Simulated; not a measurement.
# Cd6WSr2Ni, r2SCAN with spin-orbit coupling: a self-consistent calculation at fixed positions

Program: an electronic-structure code (development build), plane waves with its own PAW datasets. The cell is a known structure type with other elements put in, at an estimated volume. It was generated, and needn't be a real material.

## Input

Lengths are in Å, energies in eV and positions fractional. Keys for the starting density, mixing and convergence are left out.

```yaml
crystal:
  lattice:
    - [0.0, 6.666491, 0.0]
    - [6.666491, 0.0, 0.0]
    - [3.333246, 3.333246, -4.746416]
  atoms:
    - { symbol: Cd, position: [0.227, 0.289, 0.0] }
    - { symbol: Cd, position: [0.289, 0.773, 0.0] }
    - { symbol: Cd, position: [0.773, 0.711, 0.0] }
    - { symbol: Cd, position: [0.711, 0.227, 0.0] }
    - { symbol: Cd, position: [0.255, 0.255, 0.49] }
    - { symbol: Cd, position: [0.745, 0.745, 0.51] }
    - { symbol: W, position: [0.5, 0.5, 0.0] }
    - { symbol: Sr, position: [0.75, 0.25, 0.5] }
    - { symbol: Sr, position: [0.25, 0.75, 0.5] }
    - { symbol: Ni, position: [0.0, 0.0, 0.0] }
kpoints:
  mp_grid: { grid: [4, 4, 4], shift: [0.0, 0.0, 0.0] }
magnetization:
  noncollinear: true
  spin_orbit: true
scf:
  occupations: { method: fermi_dirac }
hamiltonian:
  pseudopotentials: { kind: paw_fr }
  xc: r2scan
basis:
  ecutwfc: 500
```

## Result

- Free energy: -72871.1431 eV per cell, -7287.1143 eV per atom (its zero depends on the PAW datasets)
- Energy extrapolated to zero smearing: -72871.0339 eV per cell
- Valence electrons: 172
- k-points at the start of the run: 14
- Spin: spinor wavefunctions, with every site's spin moment under 0.01 μB

Electrons near each atom are the smooth valence density's integral over a sphere (radii in Å: Cd 1.40, W 1.40, Sr 1.40, Ni 1.38). The spheres may overlap, only waves up to 11 Å⁻¹ are summed, and the values aren't ionic charges.

| Atom | Electrons |
|---|---|
| Cd 1 | 19.20 |
| Cd 2 | 19.20 |
| Cd 3 | 19.20 |
| Cd 4 | 19.20 |
| Cd 5 | 19.18 |
| Cd 6 | 19.18 |
| W 7 | 13.60 |
| Sr 8 | 8.08 |
| Sr 9 | 8.08 |
| Ni 10 | 18.00 |

Long-wave Fourier components of the smooth valence density, as its integral over the cell times exp(-iG·r), in electrons:

| h k l | d, Å | Re | Im |
|---|---|---|---|
| 0 1 0 | 5.456 | 0.42 | 0.00 |
| 1 0 0 | 5.456 | 0.42 | 0.00 |
| 0 1 1 | 5.456 | 0.42 | 0.00 |
| 1 0 1 | 5.456 | 0.42 | 0.00 |
| 0 0 1 | 4.746 | 46.7 | 0.00 |
| 1 1 1 | 4.714 | 44.2 | 0.00 |
| 1 -1 0 | 4.714 | 44.2 | 0.00 |
| 1 1 0 | 3.345 | 2.24 | 0.00 |
| 1 -1 1 | 3.345 | 2.24 | 0.00 |
| 1 -1 -1 | 3.345 | 2.24 | 0.00 |
| 1 1 2 | 3.345 | 2.24 | 0.00 |
| 0 2 1 | 3.333 | 8.79 | 0.00 |
| 2 0 1 | 3.333 | 8.79 | 0.00 |
| 0 1 -1 | 2.859 | 6.32 | 0.00 |

This state isn't known to be the ground state.
